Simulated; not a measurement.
# S4Na6As2, PBE with spin-orbit coupling: a self-consistent calculation at fixed positions

Program: an electronic-structure code (development build), plane waves with its own PAW datasets. The cell is a known structure type with other elements put in, then strained and with its atoms displaced. It was generated, and needn't be a real material.

## Input

Lengths are in Å, energies in eV and positions fractional. Keys for the starting density, mixing and convergence are left out.

```yaml
crystal:
  lattice:
    - [3.997367, 2.27509, 5.789277]
    - [-3.806265, 2.136085, 5.713253]
    - [-0.024831, -4.395261, 5.744964]
  atoms:
    - { symbol: S, position: [0.116825, 0.138482, 0.137731] }
    - { symbol: S, position: [0.410323, 0.315486, 0.377924] }
    - { symbol: S, position: [0.858075, 0.848391, 0.879204] }
    - { symbol: S, position: [0.633713, 0.659849, 0.633378] }
    - { symbol: Na, position: [0.969098, 0.500961, 0.256174] }
    - { symbol: Na, position: [0.204963, 0.995957, 0.55715] }
    - { symbol: Na, position: [0.539444, 0.218087, 0.009278] }
    - { symbol: Na, position: [0.034486, 0.485478, 0.744251] }
    - { symbol: Na, position: [0.758911, 0.006522, 0.432018] }
    - { symbol: Na, position: [0.454809, 0.779749, 0.027336] }
    - { symbol: As, position: [0.013587, 0.963516, 0.018745] }
    - { symbol: As, position: [0.50636, 0.489362, 0.48728] }
kpoints:
  mp_grid: { grid: [3, 3, 3], shift: [0.0, 0.5, 0.5] }
magnetization:
  noncollinear: true
  spin_orbit: true
scf:
  occupations: { method: fermi_dirac, width: 0.0255 }
hamiltonian:
  pseudopotentials: { kind: paw_fr }
  xc: pbe
basis:
  ecutwfc: 420
```

## Result

- Free energy: -22245.4848 eV per cell, -1853.7904 eV per atom (its zero depends on the PAW datasets)
- Energy extrapolated to zero smearing: -22245.4797 eV per cell
- Valence electrons: 108
- k-points at the start of the run: 14
- Spin: spinor wavefunctions, with every site's spin moment under 0.01 μB

Electrons near each atom are the smooth valence density's integral over a sphere (radii in Å: S 1.32, Na 1.40, As 1.40). The spheres may overlap, only waves up to 11 Å⁻¹ are summed, and the values aren't ionic charges.

| Atom | Electrons |
|---|---|
| S 1 | 5.33 |
| S 2 | 5.39 |
| S 3 | 5.29 |
| S 4 | 5.22 |
| Na 5 | 8.26 |
| Na 6 | 8.26 |
| Na 7 | 8.23 |
| Na 8 | 8.23 |
| Na 9 | 8.39 |
| Na 10 | 8.26 |
| As 11 | 14.06 |
| As 12 | 13.97 |

Long-wave Fourier components of the smooth valence density, as its integral over the cell times exp(-iG·r), in electrons:

| h k l | d, Å | Re | Im |
|---|---|---|---|
| 1 0 0 | 6.382 | 2.19 | 0.97 |
| 0 0 1 | 6.159 | 0.39 | -5.09 |
| 0 1 0 | 6.140 | 4.32 | 1.40 |
| 1 1 1 | 5.748 | 1.70 | -2.05 |
| 0 1 1 | 5.305 | 11.7 | 2.44 |
| 1 0 1 | 5.286 | 16.5 | -0.37 |
| 1 1 0 | 5.243 | 11.0 | 1.96 |
| 1 -1 0 | 3.899 | 18.4 | -5.13 |
| 1 0 -1 | 3.892 | 13.1 | -3.21 |
| 0 1 -1 | 3.773 | 25.0 | 5.98 |
| 2 1 1 | 3.674 | 14.1 | 4.50 |
| 1 1 2 | 3.607 | 14.5 | 1.03 |
| 1 2 1 | 3.585 | 26.4 | 3.38 |
| 1 -1 -1 | 3.335 | -8.30 | -1.05 |

A later search on this cell and these settings reached a state 10 meV per atom lower, so the state above isn't the ground state.
